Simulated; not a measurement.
# Sb2Cd2Br2S4, a composed functional: a self-consistent calculation at fixed positions

Program: an electronic-structure code (development build), plane waves with its own PAW datasets. The cell is a crystal's, with a point defect. It was generated, and needn't be a real material.

## Input

Lengths are in Å, energies in eV and positions fractional. Keys for the starting density, mixing and convergence are left out.

```yaml
crystal:
  lattice:
    - [-0.040312, 3.870611, -0.052654]
    - [6.557604, -2.001645, 0.046892]
    - [0.158423, 0.127462, -9.797556]
  atoms:
    - { symbol: Sb, position: [0.273767, 0.56636, 0.299594] }
    - { symbol: Cd, position: [0.734633, 0.431396, 0.694955] }
    - { symbol: Sb, position: [0.999119, 0.988474, 0.996589] }
    - { symbol: Cd, position: [0.985261, 0.981119, 0.499628] }
    - { symbol: Br, position: [0.312903, 0.752333, 0.937855] }
    - { symbol: Br, position: [0.62204, 0.257083, 0.074919] }
    - { symbol: S, position: [0.327088, 0.67834, 0.555299] }
    - { symbol: S, position: [0.657232, 0.264291, 0.449276] }
    - { symbol: S, position: [0.964201, 0.855037, 0.283972] }
    - { symbol: S, position: [0.071758, 0.172502, 0.715809] }
kpoints:
  mp_grid: { grid: [5, 3, 2], shift: [0.5, 0.5, 0.5] }
magnetization:
  spin_polarized: false
scf:
  occupations: { method: fermi_dirac }
  lower_state_search: "off"
hamiltonian:
  pseudopotentials: { kind: paw }
  xc: { exchange: r2scan, correlation: pbe }
basis:
  ecutwfc: 500
```

## Result

- Free energy: -38744.2025 eV per cell, -3874.4203 eV per atom (its zero depends on the PAW datasets)
- Energy extrapolated to zero smearing: -38744.2015 eV per cell
- Valence electrons: 108
- k-points at the start of the run: 15
- Spin: not polarised

Electrons near each atom are the smooth valence density's integral over a sphere (radii in Å: Sb 1.40, Cd 1.40, Br 1.40, S 1.32). The spheres may overlap, only waves up to 11 Å⁻¹ are summed, and the values aren't ionic charges.

| Atom | Electrons |
|---|---|
| Sb 1 | 12.77 |
| Cd 2 | 18.59 |
| Sb 3 | 12.98 |
| Cd 4 | 18.82 |
| Br 5 | 6.29 |
| Br 6 | 6.15 |
| S 7 | 5.29 |
| S 8 | 5.29 |
| S 9 | 5.42 |
| S 10 | 5.33 |

Long-wave Fourier components of the smooth valence density, as the integral over the cell of the density times exp(-iG·r), in electrons:

| h k l | d, Å | Re | Im |
|---|---|---|---|
| 0 0 1 | 9.795 | -17.3 | 4.54 |
| 0 1 0 | 6.536 | 5.31 | -0.44 |
| 0 1 1 | 5.471 | 16.8 | -4.48 |
| 0 1 -1 | 5.403 | -7.01 | 5.50 |
| 0 0 2 | 4.898 | 11.5 | -4.10 |
| 0 1 2 | 3.945 | 28.3 | 9.87 |
| 0 1 -2 | 3.894 | 50.0 | -0.65 |
| 1 -1 0 | 3.731 | 12.1 | -6.55 |
| 1 0 0 | 3.689 | 20.8 | 4.68 |
| 1 -1 1 | 3.513 | 10.2 | -1.98 |
| 1 0 1 | 3.486 | -22.2 | -3.16 |
| 1 -1 -1 | 3.462 | -19.2 | 1.81 |
| 1 0 -1 | 3.419 | 10.9 | -4.58 |
| 0 2 0 | 3.268 | 24.6 | 7.61 |

This state isn't known to be the ground state.
